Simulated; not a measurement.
# Ba2Eu2Ag2Te6, PBE: a self-consistent calculation at fixed positions

Program: an electronic-structure code (development build), plane waves with its own PAW datasets. The cell is a known structure type with other elements put in, then strained and with its atoms displaced. It was generated, and needn't be a real material.

## Input

Lengths are in Å, energies in eV and positions fractional. Keys for the starting density, mixing and convergence are left out.

```yaml
crystal:
  lattice:
    - [4.559333, -0.037642, 0.086804]
    - [2.342116, -7.499452, -2.5e-05]
    - [-0.219776, -0.066274, -11.338854]
  atoms:
    - { symbol: Ba, position: [0.79427, 0.475096, 0.755881] }
    - { symbol: Ba, position: [0.225153, 0.508699, 0.259014] }
    - { symbol: Eu, position: [0.040749, 0.973429, 0.017747] }
    - { symbol: Eu, position: [0.032457, 0.005049, 0.491065] }
    - { symbol: Ag, position: [0.443881, 0.047714, 0.747104] }
    - { symbol: Ag, position: [0.51459, 0.943909, 0.245399] }
    - { symbol: Te, position: [0.374887, 0.280737, 0.946488] }
    - { symbol: Te, position: [0.629577, 0.718537, 0.462424] }
    - { symbol: Te, position: [0.622525, 0.715335, 0.024153] }
    - { symbol: Te, position: [0.325347, 0.276883, 0.543419] }
    - { symbol: Te, position: [0.044874, 0.837701, 0.740434] }
    - { symbol: Te, position: [0.917944, 0.175055, 0.234539] }
kpoints:
  mp_grid: { grid: [4, 3, 2], shift: [0.5, 0.0, 0.5] }
magnetization:
  spin_polarized: false
scf:
  occupations: { method: fermi_dirac, width: 0.0302 }
  lower_state_search: "off"
hamiltonian:
  pseudopotentials: { kind: paw }
  xc: pbe
basis:
  ecutwfc: 420
```

## Result

- Free energy: -86492.6206 eV per cell, -7207.7184 eV per atom (its zero depends on the PAW datasets)
- Energy extrapolated to zero smearing: -86492.5483 eV per cell
- Valence electrons: 188
- k-points at the start of the run: 12
- Spin: not polarised

Electrons near each atom are the smooth valence density's integral over a sphere (radii in Å: Ba 1.40, Eu 1.40, Ag 1.40, Te 1.40). The spheres may overlap, only waves up to 11 Å⁻¹ are summed, and the values aren't ionic charges.

| Atom | Electrons |
|---|---|
| Ba 1 | 7.35 |
| Ba 2 | 7.33 |
| Eu 3 | 14.78 |
| Eu 4 | 14.75 |
| Ag 5 | 18.06 |
| Ag 6 | 18.00 |
| Te 7 | 14.15 |
| Te 8 | 14.16 |
| Te 9 | 14.20 |
| Te 10 | 14.20 |
| Te 11 | 14.20 |
| Te 12 | 14.25 |

Long-wave Fourier components of the smooth valence density, as its integral over the cell times exp(-iG·r), in electrons:

| h k l | d, Å | Re | Im |
|---|---|---|---|
| 0 0 1 | 11.332 | 0.47 | 0.70 |
| 0 1 0 | 7.479 | 50.4 | 1.35 |
| 0 1 1 | 6.277 | 1.67 | 0.11 |
| 0 1 -1 | 6.208 | -2.38 | 3.03 |
| 0 0 2 | 5.666 | 0.79 | -2.48 |
| 0 1 2 | 4.543 | -14.4 | -2.21 |
| 0 1 -2 | 4.490 | -12.8 | 10.6 |
| 1 1 0 | 4.379 | -18.0 | -10.4 |
| 1 0 0 | 4.338 | -12.3 | -9.33 |
| 1 1 -1 | 4.132 | 20.2 | 7.81 |
| 1 0 -1 | 4.107 | -17.0 | 3.20 |
| 1 1 1 | 4.040 | -12.3 | -3.91 |
| 1 0 1 | 3.998 | 10.5 | 2.42 |
| 0 0 3 | 3.777 | -1.99 | -0.68 |

This state isn't known to be the ground state.
